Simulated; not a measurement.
# MnTmS2, PBE: a self-consistent calculation at fixed positions

Program: an electronic-structure code (development build), plane waves with its own PAW datasets. The cell is a known structure type with other elements put in, then strained and with its atoms displaced. It was generated, and needn't be a real material.

## Input

Lengths are in Å, energies in eV and positions fractional. Keys for the starting density, mixing and convergence are left out.

```yaml
crystal:
  lattice:
    - [1.642539, 3.013252, -0.008263]
    - [-1.84557, 3.130472, -0.082539]
    - [0.138771, -0.097945, 6.37905]
  atoms:
    - { symbol: Mn, position: [0.010259, 0.983647, 0.99339] }
    - { symbol: Tm, position: [0.986088, 0.009779, 0.497458] }
    - { symbol: S, position: [0.346107, 0.314822, 0.253645] }
    - { symbol: S, position: [0.664497, 0.67643, 0.762486] }
kpoints:
  mp_grid: { grid: [6, 6, 3], shift: [0.0, 0.5, 0.0] }
magnetization:
  spin_polarized: false
scf:
  occupations: { method: fermi_dirac }
  lower_state_search: "off"
hamiltonian:
  pseudopotentials: { kind: paw }
  xc: pbe
basis:
  ecutwfc: 420
```

## Result

- Free energy: -18617.3088 eV per cell, -4654.3272 eV per atom (its zero depends on the PAW datasets)
- Energy extrapolated to zero smearing: -18617.0782 eV per cell
- Valence electrons: 50
- k-points at the start of the run: 54
- Spin: not polarised

Electrons near each atom are the smooth valence density's integral over a sphere (radii in Å: Mn 1.40, Tm 1.40, S 1.32). The spheres may overlap, only waves up to 11 Å⁻¹ are summed, and the values aren't ionic charges.

| Atom | Electrons |
|---|---|
| Mn 1 | 14.29 |
| Tm 2 | 21.24 |
| S 3 | 5.56 |
| S 4 | 5.52 |

Long-wave Fourier components of the smooth valence density, as its integral over the cell times exp(-iG·r), in electrons:

| h k l | d, Å | Re | Im |
|---|---|---|---|
| 0 0 1 | 6.373 | -6.82 | 0.21 |
| 0 0 2 | 3.186 | 21.2 | 2.07 |
| 0 1 0 | 3.116 | 24.3 | 0.03 |
| 1 1 0 | 3.066 | 23.6 | 0.84 |
| 1 0 0 | 2.945 | 23.1 | 0.80 |
| 0 1 -1 | 2.858 | -0.94 | 2.14 |
| 1 1 -1 | 2.793 | -9.17 | -0.38 |
| 0 1 1 | 2.744 | -9.32 | 2.23 |
| 1 1 1 | 2.733 | -1.50 | -0.03 |
| 1 0 1 | 2.696 | -8.63 | -1.42 |
| 1 0 -1 | 2.651 | -1.67 | -2.03 |
| 0 1 -2 | 2.287 | 22.7 | -0.89 |
| 1 1 -2 | 2.241 | 22.6 | -0.33 |
| 1 0 2 | 2.186 | 22.0 | 1.47 |

This state isn't known to be the ground state.
